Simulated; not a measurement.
# I4Bi2Ge, PBE: a self-consistent calculation at fixed positions

Program: an electronic-structure code (development build), plane waves with its own PAW datasets. The cell is a known structure type with other elements put in, at an estimated volume. It was generated, and needn't be a real material.

## Input

Lengths are in Å, energies in eV and positions fractional. Keys for the starting density, mixing and convergence are left out.

```yaml
crystal:
  lattice:
    - [4.560536, 0.0, 0.0]
    - [-2.280268, 3.949542, 0.0]
    - [-2.280268, 1.316514, 13.923136]
  atoms:
    - { symbol: I, position: [0.289, 0.711, 0.867] }
    - { symbol: I, position: [0.711, 0.289, 0.133] }
    - { symbol: Bi, position: [0.425, 0.575, 0.275] }
    - { symbol: Bi, position: [0.575, 0.425, 0.725] }
    - { symbol: Ge, position: [0.0, 0.0, 0.0] }
    - { symbol: I, position: [0.136, 0.864, 0.408] }
    - { symbol: I, position: [0.864, 0.136, 0.592] }
kpoints:
  mp_grid: { grid: [5, 5, 2], shift: [0.5, 0.5, 0.5] }
magnetization:
  spin_polarized: false
scf:
  occupations: { method: fermi_dirac }
  lower_state_search: "off"
hamiltonian:
  pseudopotentials: { kind: paw }
  xc: pbe
basis:
  ecutwfc: 420
```

## Result

- Free energy: -59138.3468 eV per cell, -8448.3353 eV per atom (its zero depends on the PAW datasets)
- Energy extrapolated to zero smearing: -59138.2136 eV per cell
- Valence electrons: 112
- k-points at the start of the run: 15
- Spin: not polarised

Electrons near each atom are the smooth valence density's integral over a sphere (radii in Å: I 1.40, Bi 1.40, Ge 1.40). The spheres may overlap, only waves up to 11 Å⁻¹ are summed, and the values aren't ionic charges.

| Atom | Electrons |
|---|---|
| I 1 | 15.02 |
| I 2 | 15.02 |
| Bi 3 | 12.66 |
| Bi 4 | 12.66 |
| Ge 5 | 12.42 |
| I 6 | 15.03 |
| I 7 | 15.03 |

Long-wave Fourier components of the smooth valence density, as its integral over the cell times exp(-iG·r), in electrons:

| h k l | d, Å | Re | Im |
|---|---|---|---|
| 0 0 1 | 13.923 | 3.63 | 0.00 |
| 0 0 2 | 6.962 | -2.66 | 0.00 |
| 0 0 3 | 4.641 | 4.53 | 0.00 |
| 0 1 0 | 3.932 | 3.37 | 0.00 |
| 1 0 0 | 3.932 | 3.37 | 0.00 |
| 1 -1 -1 | 3.932 | 3.36 | 0.00 |
| 0 1 1 | 3.881 | -2.32 | 0.00 |
| 1 0 -1 | 3.881 | -2.32 | 0.00 |
| 1 -1 0 | 3.881 | -2.29 | 0.00 |
| 0 1 -1 | 3.694 | -4.84 | 0.00 |
| 1 0 1 | 3.694 | -4.84 | 0.00 |
| 1 -1 -2 | 3.694 | -4.84 | 0.00 |
| 0 1 2 | 3.571 | -7.97 | 0.00 |
| 1 0 -2 | 3.571 | -7.97 | 0.00 |

This state isn't known to be the ground state.
